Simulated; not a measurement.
# Sn3Co3Tm3, a composed functional: a self-consistent calculation at fixed positions

Program: an electronic-structure code (development build), plane waves with its own PAW datasets. The cell is a known structure type with other elements put in, then strained and with its atoms displaced. It was generated, and needn't be a real material.

## Input

Lengths are in Å, energies in eV and positions fractional. Keys for the starting density, mixing and convergence are left out.

```yaml
crystal:
  lattice:
    - [3.792221, 6.316169, -0.052955]
    - [-3.640028, 6.228301, 0.052617]
    - [-0.051686, -9.5e-05, 3.476241]
  atoms:
    - { symbol: Sn, position: [0.738562, 0.260077, 0.50326] }
    - { symbol: Sn, position: [0.273935, 0.998808, 0.497843] }
    - { symbol: Sn, position: [0.993566, 0.75366, 0.486745] }
    - { symbol: Co, position: [0.340469, 0.327194, 0.539046] }
    - { symbol: Co, position: [0.661788, 0.661274, 0.487307] }
    - { symbol: Tm, position: [0.407751, 0.595617, 0.01728] }
    - { symbol: Tm, position: [0.590803, 0.011557, 0.993927] }
    - { symbol: Tm, position: [0.005949, 0.401919, 0.999498] }
    - { symbol: Co, position: [0.99804, 0.995728, 0.99147] }
kpoints:
  mp_grid: { grid: [3, 3, 5], shift: [0.5, 0.0, 0.5] }
magnetization:
  spin_polarized: false
scf:
  occupations: { method: fermi_dirac }
  lower_state_search: "off"
hamiltonian:
  pseudopotentials: { kind: paw }
  xc:
    exchange: { pbe: { weight: 1.0, kappa: 0.927, mu: 0.2008 } }
    correlation: { pbe: { weight: 1.0, beta: 0.0666 } }
basis:
  ecutwfc: 420
```

## Result

- Free energy: -72062.0160 eV per cell, -8006.8907 eV per atom (its zero depends on the PAW datasets)
- Energy extrapolated to zero smearing: -72061.4098 eV per cell
- Valence electrons: 162
- k-points at the start of the run: 23
- Spin: not polarised

Electrons near each atom are the smooth valence density's integral over a sphere (radii in Å: Sn 1.40, Co 1.39, Tm 1.40). The spheres may overlap, only waves up to 11 Å⁻¹ are summed, and the values aren't ionic charges.

| Atom | Electrons |
|---|---|
| Sn 1 | 12.56 |
| Sn 2 | 12.53 |
| Sn 3 | 12.52 |
| Co 4 | 16.70 |
| Co 5 | 16.63 |
| Tm 6 | 21.05 |
| Tm 7 | 21.08 |
| Tm 8 | 21.00 |
| Co 9 | 16.95 |

Long-wave Fourier components of the smooth valence density, as its integral over the cell times exp(-iG·r), in electrons:

| h k l | d, Å | Re | Im |
|---|---|---|---|
| 1 0 0 | 6.460 | -5.69 | -0.02 |
| 0 1 0 | 6.325 | -1.63 | -1.80 |
| 1 1 0 | 6.271 | -2.06 | 1.07 |
| 1 -1 0 | 3.714 | 8.54 | 13.6 |
| 2 1 0 | 3.681 | 7.30 | -11.6 |
| 1 2 0 | 3.607 | 9.12 | 21.8 |
| 0 0 1 | 3.475 | 10.5 | 1.10 |
| 2 0 0 | 3.230 | 23.4 | 1.42 |
| 0 2 0 | 3.163 | 18.8 | -0.84 |
| 2 2 0 | 3.135 | 17.5 | 1.01 |
| 1 0 -1 | 3.093 | 7.09 | -1.16 |
| 0 1 1 | 3.078 | 12.7 | 0.70 |
| 1 1 1 | 3.040 | 3.93 | -0.92 |
| 1 1 -1 | 3.039 | 10.8 | 3.98 |

This state isn't known to be the ground state.
